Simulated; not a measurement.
# Se4Ru2B4, r2SCAN: a self-consistent calculation at fixed positions

Program: an electronic-structure code (development build), plane waves with its own PAW datasets. The cell is a known structure type with other elements put in, at an estimated volume. It was generated, and needn't be a real material.

## Input

Lengths are in Å, energies in eV and positions fractional. Keys for the starting density, mixing and convergence are left out.

```yaml
crystal:
  lattice:
    - [6.542167, 0.0, 0.0]
    - [0.0, 6.542167, 0.0]
    - [0.0, 0.0, 3.537296]
  atoms:
    - { symbol: Se, position: [0.18, 0.68, 0.5] }
    - { symbol: Se, position: [0.32, 0.18, 0.5] }
    - { symbol: Se, position: [0.82, 0.32, 0.5] }
    - { symbol: Se, position: [0.68, 0.82, 0.5] }
    - { symbol: Ru, position: [0.0, 0.0, 0.0] }
    - { symbol: Ru, position: [0.5, 0.5, 0.0] }
    - { symbol: B, position: [0.389, 0.889, 0.0] }
    - { symbol: B, position: [0.111, 0.389, 0.0] }
    - { symbol: B, position: [0.611, 0.111, 0.0] }
    - { symbol: B, position: [0.889, 0.611, 0.0] }
kpoints:
  mp_grid: { grid: [3, 3, 5], shift: [0.5, 0.5, 0.5] }
magnetization:
  spin_polarized: false
scf:
  occupations: { method: fermi_dirac }
  lower_state_search: "off"
hamiltonian:
  pseudopotentials: { kind: paw }
  xc: r2scan
basis:
  ecutwfc: 500
```

## Result

- Free energy: -34307.1954 eV per cell, -3430.7195 eV per atom (its zero depends on the PAW datasets)
- Energy extrapolated to zero smearing: -34307.0987 eV per cell
- Valence electrons: 108
- k-points at the start of the run: 9
- Spin: not polarised

Electrons near each atom are the smooth valence density's integral over a sphere (radii in Å: Se 1.40, Ru 1.40, B 1.15). The spheres may overlap, only waves up to 11 Å⁻¹ are summed, and the values aren't ionic charges.

| Atom | Electrons |
|---|---|
| Se 1 | 14.86 |
| Se 2 | 14.86 |
| Se 3 | 14.86 |
| Se 4 | 14.86 |
| Ru 5 | 14.77 |
| Ru 6 | 14.77 |
| B 7 | 2.28 |
| B 8 | 2.28 |
| B 9 | 2.28 |
| B 10 | 2.28 |

Long-wave Fourier components of the smooth valence density, as its integral over the cell times exp(-iG·r), in electrons:

| h k l | d, Å | Re | Im |
|---|---|---|---|
| 1 1 0 | 4.626 | 11.0 | 0.00 |
| 1 -1 0 | 4.626 | 11.0 | 0.00 |
| 0 0 1 | 3.537 | -19.1 | 0.00 |
| 0 2 0 | 3.271 | -7.29 | 0.00 |
| 2 0 0 | 3.271 | -7.29 | 0.00 |
| 1 2 0 | 2.926 | -26.7 | 0.00 |
| 1 -2 0 | 2.926 | 26.7 | 0.00 |
| 2 1 0 | 2.926 | 26.7 | 0.00 |
| 2 -1 0 | 2.926 | -26.7 | 0.00 |
| 1 1 1 | 2.810 | 23.0 | 0.00 |
| 1 1 -1 | 2.810 | 23.0 | 0.00 |
| 1 -1 1 | 2.810 | 23.0 | 0.00 |
| 1 -1 -1 | 2.810 | 23.0 | 0.00 |
| 0 2 1 | 2.402 | 39.2 | 0.00 |

This state isn't known to be the ground state.
